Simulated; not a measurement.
# B2Tm, a composed functional: a self-consistent calculation at fixed positions

Program: an electronic-structure code (development build), plane waves with its own PAW datasets. The cell matches entry 1510846 of the Crystallography Open Database, at 0.971 times its volume per atom.

## Input

Lengths are in Å, energies in eV and positions fractional. Keys for the starting density, mixing and convergence are left out.

```yaml
crystal:
  lattice:
    - [1.612582, 2.79307, 0.0]
    - [-1.612582, 2.79307, 0.0]
    - [0.0, 0.0, 3.71033]
  atoms:
    - { symbol: B, position: [0.3333, 0.3334, 0.5] }
    - { symbol: B, position: [0.6666, 0.6667, 0.5] }
    - { symbol: Tm, position: [0.0, 0.0, 0.0] }
kpoints:
  mp_grid: { grid: [4, 4, 3], shift: [0, 0, 0] }
magnetization:
  spin_polarized: false
scf:
  occupations: { method: fermi_dirac, width: 0.0303 }
hamiltonian:
  pseudopotentials: { kind: paw }
  xc:
    exchange: hjs_pbesol
    correlation: pbesol
    exx: { coeff: 0.205, omega: 0.197 }
basis:
  ecutwfc: 420
```

## Result

The hybrid ran on the mesh above. Its free energy and density were then corrected to a 6×6×5 mesh, by adding the change that a PBEsol run showed between the two meshes.

- Free energy: -13126.3487 eV per cell, -4375.4496 eV per atom (its zero depends on the PAW datasets)
- Valence electrons: 29
- Spin: not polarised

Electrons near each atom are the smooth valence density's integral over a sphere (radii in Å: B 1.15, Tm 1.40). The spheres may overlap, only waves up to 11 Å⁻¹ are summed, and the values aren't ionic charges.

| Atom | Electrons |
|---|---|
| B 1 | 3.06 |
| B 2 | 3.06 |
| Tm 3 | 21.13 |

Long-wave Fourier components of the smooth valence density, as its integral over the cell times exp(-iG·r), in electrons:

| h k l | d, Å | Re | Im |
|---|---|---|---|
| 0 0 1 | 3.710 | 13.8 | 0.00 |
| 0 1 0 | 2.793 | 13.7 | 0.00 |
| 1 0 0 | 2.793 | 13.7 | 0.00 |
| 1 1 0 | 2.793 | 13.7 | 0.00 |
| 0 1 1 | 2.232 | 13.4 | 0.00 |
| 0 1 -1 | 2.232 | 13.4 | 0.00 |
| 1 0 1 | 2.232 | 13.4 | 0.00 |
| 1 0 -1 | 2.232 | 13.4 | 0.00 |
| 1 1 1 | 2.232 | 13.4 | 0.00 |
| 1 1 -1 | 2.232 | 13.4 | 0.00 |
| 0 0 2 | 1.855 | 11.2 | 0.00 |
| 1 -1 0 | 1.613 | 9.08 | 0.00 |
| 1 2 0 | 1.613 | 9.12 | 0.00 |
| 2 1 0 | 1.613 | 9.09 | 0.00 |

A later search on this cell and these settings reached a state 174 meV per atom lower, so the state above isn't the ground state.
